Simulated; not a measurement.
# Sb3Lu, PBE with spin-orbit coupling: a self-consistent calculation at fixed positions

Program: an electronic-structure code (development build), plane waves with its own PAW datasets. The cell is a known structure type with other elements put in, at an estimated volume, with no exact symmetry. It was generated, and needn't be a real material.

## Input

Lengths are in Å, energies in eV and positions fractional. Keys for the starting density, mixing and convergence are left out.

```yaml
crystal:
  lattice:
    - [4.44982556, -0.02583898, -0.0122426]
    - [-0.02583898, 4.50949889, 0.0275504]
    - [-0.0122426, 0.0275504, 4.47172949]
  atoms:
    - { symbol: Sb, position: [0.056719, 0.533289, 0.452129] }
    - { symbol: Sb, position: [0.409027, 0.005575, 0.497742] }
    - { symbol: Sb, position: [0.457554, 0.438002, 0.998007] }
    - { symbol: Lu, position: [0.013932, 0.979066, 0.982492] }
kpoints:
  mp_grid: { grid: [4, 4, 4], shift: [0.5, 0.0, 0.0] }
magnetization:
  noncollinear: true
  spin_orbit: true
scf:
  occupations: { method: fermi_dirac }
hamiltonian:
  pseudopotentials: { kind: paw_fr }
  xc: pbe
basis:
  ecutwfc: 420
```

## Result

- Free energy: -34208.6272 eV per cell, -8552.1568 eV per atom (its zero depends on the PAW datasets)
- Energy extrapolated to zero smearing: -34208.5858 eV per cell
- Valence electrons: 70
- k-points at the start of the run: 32
- Spin: spinor wavefunctions, with every site's spin moment under 0.01 μB

Electrons near each atom are the smooth valence density's integral over a sphere (radii in Å: Sb 1.40, Lu 1.40). The spheres may overlap, only waves up to 11 Å⁻¹ are summed, and the values aren't ionic charges.

| Atom | Electrons |
|---|---|
| Sb 1 | 13.39 |
| Sb 2 | 13.40 |
| Sb 3 | 13.31 |
| Lu 4 | 23.09 |

Long-wave Fourier components of the smooth valence density, as its integral over the cell times exp(-iG·r), in electrons:

| h k l | d, Å | Re | Im |
|---|---|---|---|
| 0 1 0 | 4.509 | 10.1 | 0.33 |
| 0 0 1 | 4.471 | 9.50 | -1.16 |
| 1 0 0 | 4.450 | 10.5 | -15.1 |
| 0 1 1 | 3.195 | 8.62 | 1.62 |
| 1 -1 0 | 3.186 | 9.70 | -9.06 |
| 1 0 -1 | 3.163 | 8.85 | 4.68 |
| 0 1 -1 | 3.156 | 7.82 | -7.10 |
| 1 1 0 | 3.149 | 9.13 | 6.54 |
| 1 0 1 | 3.146 | 7.23 | 3.36 |
| 1 -1 -1 | 2.610 | 36.2 | -5.20 |
| 1 1 1 | 2.580 | 35.6 | 9.18 |
| 1 -1 1 | 2.579 | 37.1 | 3.09 |
| 1 1 -1 | 2.569 | 33.3 | 1.56 |
| 0 2 0 | 2.255 | 31.2 | 5.14 |

This state isn't known to be the ground state.
